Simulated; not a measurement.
# Ga12P11C, r2SCAN: a self-consistent calculation at fixed positions

Program: an electronic-structure code (development build), plane waves with its own PAW datasets. The cell is a crystal's, with a point defect. It was generated, and needn't be a real material.

## Input

Lengths are in Å, energies in eV and positions fractional. Keys for the starting density, mixing and convergence are left out.

```yaml
crystal:
  lattice:
    - [0.0, 5.47041663, 5.47041663]
    - [5.47041663, 0.0, 5.47041663]
    - [8.20562495, 8.20562495, 0.0]
  atoms:
    - { symbol: Ga, position: [0.0, 0.0, 0.0] }
    - { symbol: Ga, position: [0.0, 0.0, 0.333333333] }
    - { symbol: Ga, position: [0.0, 0.0, 0.666666667] }
    - { symbol: Ga, position: [0.0, 0.5, 0.0] }
    - { symbol: Ga, position: [0.0, 0.5, 0.333333333] }
    - { symbol: Ga, position: [0.0, 0.5, 0.666666667] }
    - { symbol: Ga, position: [0.5, 0.0, 0.0] }
    - { symbol: Ga, position: [0.5, 0.0, 0.333333333] }
    - { symbol: Ga, position: [0.5, 0.0, 0.666666667] }
    - { symbol: Ga, position: [0.5, 0.5, 0.0] }
    - { symbol: Ga, position: [0.5, 0.5, 0.333333333] }
    - { symbol: Ga, position: [0.5, 0.5, 0.666666667] }
    - { symbol: P, position: [0.125, 0.125, 0.083333333] }
    - { symbol: P, position: [0.125, 0.125, 0.416666667] }
    - { symbol: P, position: [0.125, 0.125, 0.75] }
    - { symbol: P, position: [0.125, 0.625, 0.083333333] }
    - { symbol: P, position: [0.125, 0.625, 0.416666667] }
    - { symbol: P, position: [0.125, 0.625, 0.75] }
    - { symbol: P, position: [0.625, 0.125, 0.083333333] }
    - { symbol: P, position: [0.625, 0.125, 0.416666667] }
    - { symbol: P, position: [0.625, 0.125, 0.75] }
    - { symbol: P, position: [0.625, 0.625, 0.083333333] }
    - { symbol: P, position: [0.625, 0.625, 0.416666667] }
    - { symbol: C, position: [0.625, 0.625, 0.75], spin: 1.0 }
kpoints:
  mp_grid: { grid: [3, 3, 2], shift: [0.5, 0.5, 0.5] }
magnetization:
  spin_polarized: true
scf:
  occupations: { method: fermi_dirac, width: 0.0226 }
hamiltonian:
  pseudopotentials: { kind: paw }
  xc: r2scan
basis:
  ecutwfc: 500
```

## Result

- Free energy: -54093.3751 eV per cell, -2253.8906 eV per atom (its zero depends on the PAW datasets)
- Energy extrapolated to zero smearing: -54093.3713 eV per cell
- Valence electrons: 215
- k-points at the start of the run: 6
- Spin: collinear

Electrons near each atom are the smooth valence density's integral over a sphere (radii in Å: Ga 1.40, P 1.39, C 1.06). The spheres may overlap, only waves up to 11 Å⁻¹ are summed, and the values aren't ionic charges. The spin moments are the program's own, from other spheres that don't overlap.

| Atom | Electrons | Spin moment, μB |
|---|---|---|
| Ga 1 | 12.31 | 0.00 |
| Ga 2 | 12.31 | 0.00 |
| Ga 3 | 12.31 | 0.00 |
| Ga 4 | 12.31 | 0.00 |
| Ga 5 | 12.31 | 0.00 |
| Ga 6 | 12.17 | 0.00 |
| Ga 7 | 12.31 | 0.00 |
| Ga 8 | 12.31 | 0.00 |
| Ga 9 | 12.17 | 0.00 |
| Ga 10 | 12.18 | 0.00 |
| Ga 11 | 12.31 | 0.00 |
| Ga 12 | 12.17 | 0.01 |
| P 13 | 4.66 | 0.00 |
| P 14 | 4.66 | 0.00 |
| P 15 | 4.65 | 0.02 |
| P 16 | 4.66 | 0.01 |
| P 17 | 4.66 | 0.01 |
| P 18 | 4.65 | 0.03 |
| P 19 | 4.66 | 0.01 |
| P 20 | 4.66 | 0.01 |
| P 21 | 4.65 | 0.03 |
| P 22 | 4.66 | 0.01 |
| P 23 | 4.66 | 0.01 |
| C 24 | 3.31 | 0.28 |

Long-wave Fourier components of the smooth valence density, as its integral over the cell times exp(-iG·r), in electrons:

| h k l | d, Å | Re | Im |
|---|---|---|---|
| 0 0 1 | 9.475 | 0.01 | -0.66 |
| 1 1 1 | 6.700 | -0.39 | 0.00 |
| 1 0 1 | 6.317 | 0.24 | 0.24 |
| 0 1 1 | 6.317 | 0.24 | 0.24 |
| 0 1 0 | 6.317 | 0.23 | -0.23 |
| 1 0 0 | 6.317 | 0.23 | -0.23 |
| 1 1 2 | 5.470 | 0.00 | -0.19 |
| 1 1 0 | 5.470 | 0.01 | 0.18 |
| 0 0 2 | 4.737 | 0.04 | 0.02 |
| 1 1 3 | 3.868 | -0.20 | 0.00 |
| 1 1 -1 | 3.868 | -0.23 | -0.02 |
| 1 -1 0 | 3.868 | 0.22 | 0.00 |
| 2 1 2 | 3.790 | -0.17 | -0.18 |
| 1 2 2 | 3.790 | -0.17 | -0.18 |

This state isn't known to be the ground state.
